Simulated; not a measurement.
# Cr4Si2O8, PBE: a self-consistent calculation at fixed positions

Program: an electronic-structure code (development build), plane waves with its own PAW datasets. The cell is strained, with displaced atoms. It was generated, and needn't be a real material.

## Input

Lengths are in Å, energies in eV and positions fractional. Keys for the starting density, mixing and convergence are left out.

```yaml
crystal:
  lattice:
    - [-2.684383, -0.061808, 4.640092]
    - [2.97171, 0.055098, 4.81098]
    - [2.942534, 5.619885, 0.081536]
  atoms:
    - { symbol: Cr, position: [0.488538, 0.465234, 0.24243] }
    - { symbol: Cr, position: [0.774267, 0.774486, 0.255214] }
    - { symbol: Cr, position: [0.518117, 0.504842, 0.754816] }
    - { symbol: Cr, position: [0.238767, 0.213265, 0.767227] }
    - { symbol: Si, position: [0.112485, 0.137614, 0.229138] }
    - { symbol: Si, position: [0.858229, 0.895239, 0.745111] }
    - { symbol: O, position: [0.309319, 0.155939, 0.078221] }
    - { symbol: O, position: [0.15154, 0.311491, 0.402892] }
    - { symbol: O, position: [0.244368, 0.805172, 0.389998] }
    - { symbol: O, position: [0.760291, 0.263831, 0.091438] }
    - { symbol: O, position: [0.693633, 0.851018, 0.8973] }
    - { symbol: O, position: [0.877953, 0.683741, 0.610854] }
    - { symbol: O, position: [0.742894, 0.207929, 0.594188] }
    - { symbol: O, position: [0.210583, 0.737449, 0.913085] }
kpoints:
  mp_grid: { grid: [4, 4, 3], shift: [0.5, 0.5, 0.0] }
magnetization:
  spin_polarized: false
scf:
  occupations: { method: fermi_dirac }
  lower_state_search: "off"
hamiltonian:
  pseudopotentials: { kind: paw }
  xc: pbe
basis:
  ecutwfc: 420
```

## Result

- Free energy: -19320.2672 eV per cell, -1380.0191 eV per atom (its zero depends on the PAW datasets)
- Energy extrapolated to zero smearing: -19319.9341 eV per cell
- Valence electrons: 112
- k-points at the start of the run: 24
- Spin: not polarised

Electrons near each atom are the smooth valence density's integral over a sphere (radii in Å: Cr 1.40, Si 1.40, O 0.95). The spheres may overlap, only waves up to 11 Å⁻¹ are summed, and the values aren't ionic charges.

| Atom | Electrons |
|---|---|
| Cr 1 | 13.55 |
| Cr 2 | 13.25 |
| Cr 3 | 13.38 |
| Cr 4 | 13.63 |
| Si 5 | 7.66 |
| Si 6 | 8.97 |
| O 7 | 5.91 |
| O 8 | 5.76 |
| O 9 | 5.85 |
| O 10 | 5.93 |
| O 11 | 5.94 |
| O 12 | 5.82 |
| O 13 | 5.95 |
| O 14 | 5.90 |

Long-wave Fourier components of the smooth valence density, as its integral over the cell times exp(-iG·r), in electrons:

| h k l | d, Å | Re | Im |
|---|---|---|---|
| 0 0 1 | 5.558 | 3.11 | 0.54 |
| 1 1 0 | 4.719 | 0.52 | 3.77 |
| 0 1 1 | 4.604 | 11.1 | -0.75 |
| 0 1 0 | 4.486 | -10.9 | -2.48 |
| 1 0 -1 | 4.402 | -14.4 | -1.33 |
| 1 0 0 | 4.289 | -12.5 | 0.19 |
| 1 1 -1 | 3.603 | -1.19 | 0.74 |
| 1 1 1 | 3.591 | 1.19 | -1.19 |
| 0 1 2 | 3.023 | 1.41 | 0.97 |
| 1 0 -2 | 2.967 | -0.59 | -2.35 |
| 0 1 -1 | 2.924 | -2.46 | -1.70 |
| 1 0 1 | 2.865 | -0.33 | -1.54 |
| 1 -1 -1 | 2.822 | 1.38 | -0.74 |
| 0 0 2 | 2.779 | -25.1 | 2.55 |

This state isn't known to be the ground state.
